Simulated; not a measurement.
# Ga3Ge3La3, r2SCAN: a self-consistent calculation at fixed positions

Program: an electronic-structure code (development build), plane waves with its own PAW datasets. The cell is a known structure type with other elements put in, then strained and with its atoms displaced. It was generated, and needn't be a real material.

## Input

Lengths are in Å, energies in eV and positions fractional. Keys for the starting density, mixing and convergence are left out.

```yaml
crystal:
  lattice:
    - [7.786643, 0.028381, -0.125258]
    - [-3.868743, 6.673884, -0.079666]
    - [-0.075728, -0.099337, 4.735781]
  atoms:
    - { symbol: Ga, position: [0.305972, 0.635947, 0.502259] }
    - { symbol: Ga, position: [0.645567, 0.30669, 0.561977] }
    - { symbol: Ga, position: [0.999466, 0.98525, 0.954258] }
    - { symbol: Ge, position: [0.19653, 0.919003, 0.439058] }
    - { symbol: Ge, position: [0.761971, 0.762083, 0.501636] }
    - { symbol: Ge, position: [0.002806, 0.255774, 0.486528] }
    - { symbol: La, position: [0.565344, 0.965117, 0.957177] }
    - { symbol: La, position: [0.424194, 0.430448, 0.049036] }
    - { symbol: La, position: [0.0392, 0.589547, 0.998651] }
kpoints:
  mp_grid: { grid: [3, 3, 4], shift: [0.0, 0.0, 0.5] }
magnetization:
  spin_polarized: false
scf:
  occupations: { method: fermi_dirac, width: 0.0515 }
  lower_state_search: "off"
hamiltonian:
  pseudopotentials: { kind: paw }
  xc: r2scan
basis:
  ecutwfc: 500
```

## Result

- Free energy: -43076.4297 eV per cell, -4786.2700 eV per atom (its zero depends on the PAW datasets)
- Energy extrapolated to zero smearing: -43076.3984 eV per cell
- Valence electrons: 114
- k-points at the start of the run: 18
- Spin: not polarised

Electrons near each atom are the smooth valence density's integral over a sphere (radii in Å: Ga 1.40, Ge 1.40, La 1.40). The spheres may overlap, only waves up to 11 Å⁻¹ are summed, and the values aren't ionic charges.

| Atom | Electrons |
|---|---|
| Ga 1 | 12.14 |
| Ga 2 | 11.87 |
| Ga 3 | 11.84 |
| Ge 4 | 12.74 |
| Ge 5 | 12.69 |
| Ge 6 | 12.70 |
| La 7 | 8.15 |
| La 8 | 8.12 |
| La 9 | 8.20 |

Long-wave Fourier components of the smooth valence density, as its integral over the cell times exp(-iG·r), in electrons:

| h k l | d, Å | Re | Im |
|---|---|---|---|
| 1 0 0 | 6.745 | 11.3 | -3.94 |
| 1 -1 0 | 6.708 | 3.52 | 2.26 |
| 0 1 0 | 6.684 | 4.79 | 8.00 |
| 0 0 1 | 4.731 | -25.1 | 1.97 |
| 1 0 -1 | 3.965 | 8.13 | 0.96 |
| 0 1 -1 | 3.940 | 2.92 | -1.90 |
| 2 -1 0 | 3.892 | 13.0 | 13.9 |
| 1 -1 -1 | 3.878 | 6.77 | 0.35 |
| 1 1 0 | 3.877 | 20.7 | 0.71 |
| 1 -2 0 | 3.856 | 8.03 | -15.5 |
| 1 -1 1 | 3.855 | 5.81 | -2.46 |
| 1 0 1 | 3.787 | -8.43 | -2.26 |
| 0 1 1 | 3.787 | 9.39 | -0.14 |
| 2 0 0 | 3.372 | 1.85 | -10.2 |

This state isn't known to be the ground state.
